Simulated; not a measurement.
# K2Cl6IrNa, revPBE: a self-consistent calculation at fixed positions

Program: an electronic-structure code (development build), plane waves with its own PAW datasets. The cell is a known structure type with other elements put in, at an estimated volume. It was generated, and needn't be a real material.

## Input

Lengths are in Å, energies in eV and positions fractional. Keys for the starting density, mixing and convergence are left out.

```yaml
crystal:
  lattice:
    - [0.0, 4.851837, 4.851837]
    - [4.851837, 0.0, 4.851837]
    - [4.851837, 4.851837, 0.0]
  atoms:
    - { symbol: K, position: [0.25, 0.25, 0.25] }
    - { symbol: K, position: [0.75, 0.75, 0.75] }
    - { symbol: Cl, position: [0.762, 0.238, 0.238] }
    - { symbol: Cl, position: [0.238, 0.762, 0.238] }
    - { symbol: Cl, position: [0.238, 0.762, 0.762] }
    - { symbol: Cl, position: [0.762, 0.238, 0.762] }
    - { symbol: Cl, position: [0.238, 0.238, 0.762] }
    - { symbol: Cl, position: [0.762, 0.762, 0.238] }
    - { symbol: Ir, position: [0.0, 0.0, 0.0] }
    - { symbol: Na, position: [0.5, 0.5, 0.5] }
kpoints:
  mp_grid: { grid: [3, 3, 3], shift: [0.0, 0.0, 0.0] }
magnetization:
  spin_polarized: false
scf:
  occupations: { method: cold, width: 0.0647 }
  lower_state_search: "off"
hamiltonian:
  pseudopotentials: { kind: paw }
  xc: revpbe
basis:
  ecutwfc: 420
```

## Result

- Free energy: -23020.5314 eV per cell, -2302.0531 eV per atom (its zero depends on the PAW datasets)
- Energy extrapolated to zero smearing: -23020.5314 eV per cell
- Valence electrons: 86
- k-points at the start of the run: 4
- Spin: not polarised

Electrons near each atom are the smooth valence density's integral over a sphere (radii in Å: K 1.40, Cl 1.28, Ir 1.40, Na 1.40). The spheres may overlap, only waves up to 11 Å⁻¹ are summed, and the values aren't ionic charges.

| Atom | Electrons |
|---|---|
| K 1 | 7.81 |
| K 2 | 7.81 |
| Cl 3 | 6.35 |
| Cl 4 | 6.35 |
| Cl 5 | 6.35 |
| Cl 6 | 6.35 |
| Cl 7 | 6.35 |
| Cl 8 | 6.35 |
| Ir 9 | 16.27 |
| Na 10 | 8.50 |

Long-wave Fourier components of the smooth valence density, as its integral over the cell times exp(-iG·r), in electrons:

| h k l | d, Å | Re | Im |
|---|---|---|---|
| 0 0 1 | 5.602 | 8.94 | 0.00 |
| 0 1 0 | 5.602 | 8.94 | 0.00 |
| 1 0 0 | 5.602 | 8.94 | 0.00 |
| 1 1 1 | 5.602 | 8.94 | 0.00 |
| 0 1 1 | 4.852 | 18.5 | 0.00 |
| 1 0 1 | 4.852 | 18.5 | 0.00 |
| 1 1 0 | 4.852 | 18.5 | 0.00 |
| 0 1 -1 | 3.431 | 21.0 | 0.00 |
| 1 0 -1 | 3.431 | 21.0 | 0.00 |
| 1 1 2 | 3.431 | 21.0 | 0.00 |
| 1 2 1 | 3.431 | 21.0 | 0.00 |
| 1 -1 0 | 3.431 | 21.0 | 0.00 |
| 2 1 1 | 3.431 | 21.0 | 0.00 |
| 0 1 2 | 2.926 | 2.61 | 0.00 |

This state isn't known to be the ground state.
